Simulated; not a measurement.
# La2Ni2O6, PBE +U: a self-consistent calculation at fixed positions

Program: an electronic-structure code (development build), plane waves with its own PAW datasets. The cell matches entry 1000309 of the Crystallography Open Database, at 1.050 times its volume per atom.

## Input

Lengths are in Å, energies in eV and positions fractional. Keys for the starting density, mixing and convergence are left out.

```yaml
crystal:
  lattice:
    - [2.77103427, 1.59985869, 4.43959973]
    - [-2.77103427, 1.59985869, 4.43959973]
    - [0.0, -3.19971738, 4.43959973]
  atoms:
    - { symbol: La, position: [0.25, 0.25, 0.25] }
    - { symbol: La, position: [0.75, 0.75, 0.75] }
    - { symbol: Ni, position: [0.0, 0.0, 0.0], spin: 2.0 }
    - { symbol: Ni, position: [0.5, 0.5, 0.5], spin: 2.0 }
    - { symbol: O, position: [0.7967, 0.7033, 0.25] }
    - { symbol: O, position: [0.25, 0.7967, 0.7033] }
    - { symbol: O, position: [0.7033, 0.25, 0.7967] }
    - { symbol: O, position: [0.2033, 0.2967, 0.75] }
    - { symbol: O, position: [0.75, 0.2033, 0.2967] }
    - { symbol: O, position: [0.2967, 0.75, 0.2033] }
kpoints:
  mp_grid: { grid: [4, 4, 4], shift: [0.0, 0.0, 0.0] }
magnetization:
  spin_polarized: true
scf:
  occupations: { method: cold, width: 0.0462 }
hamiltonian:
  pseudopotentials: { kind: paw }
  xc: pbe
  hubbard:
    projectors: all-electron-ortho-atomic
    sites: [{ species: Ni, l: d, u_eff: 3.11 }]
basis:
  ecutwfc: 420
```

## Result

- Free energy: -27588.1447 eV per cell, -2758.8145 eV per atom (its zero depends on the PAW datasets)
- Energy extrapolated to zero smearing: -27588.1437 eV per cell
- Valence electrons: 94
- k-points at the start of the run: 36 (the crystal's symmetry wasn't imposed)
- Spin: collinear
- Total spin moment of the cell: about -2.0 μB

Electrons near each atom are the smooth valence density's integral over a sphere (radii in Å: La 1.40, Ni 1.38, O 0.95). The spheres may overlap, only waves up to 11 Å⁻¹ are summed, and the values aren't ionic charges. The spin moments are the program's own, from other spheres that don't overlap.

| Atom | Electrons | Spin moment, μB |
|---|---|---|
| La 1 | 8.11 | 0.00 |
| La 2 | 8.11 | 0.00 |
| Ni 3 | 18.31 | -1.09 |
| Ni 4 | 18.31 | -1.09 |
| O 5 | 5.65 | 0.05 |
| O 6 | 5.65 | 0.05 |
| O 7 | 5.65 | 0.05 |
| O 8 | 5.65 | 0.05 |
| O 9 | 5.65 | 0.05 |
| O 10 | 5.65 | 0.05 |

Long-wave Fourier components of the smooth valence density, as its integral over the cell times exp(-iG·r), in electrons:

| h k l | d, Å | Re | Im |
|---|---|---|---|
| 1 1 0 | 3.894 | 27.5 | 0.00 |
| 0 1 1 | 3.894 | 27.5 | 0.00 |
| 1 0 1 | 3.894 | 27.5 | 0.00 |
| 0 1 -1 | 2.771 | 23.5 | 0.00 |
| 1 0 -1 | 2.771 | 23.5 | 0.00 |
| 1 -1 0 | 2.771 | 23.5 | 0.00 |
| 1 1 2 | 2.736 | 24.7 | 0.00 |
| 1 2 1 | 2.736 | 24.7 | 0.00 |
| 2 1 1 | 2.736 | 24.7 | 0.00 |
| 1 2 0 | 2.351 | 8.37 | 0.00 |
| 2 1 0 | 2.351 | -8.37 | 0.00 |
| 0 1 2 | 2.351 | 8.37 | 0.00 |
| 1 0 2 | 2.351 | -8.37 | 0.00 |
| 0 2 1 | 2.351 | -8.37 | 0.00 |

This state isn't known to be the ground state.
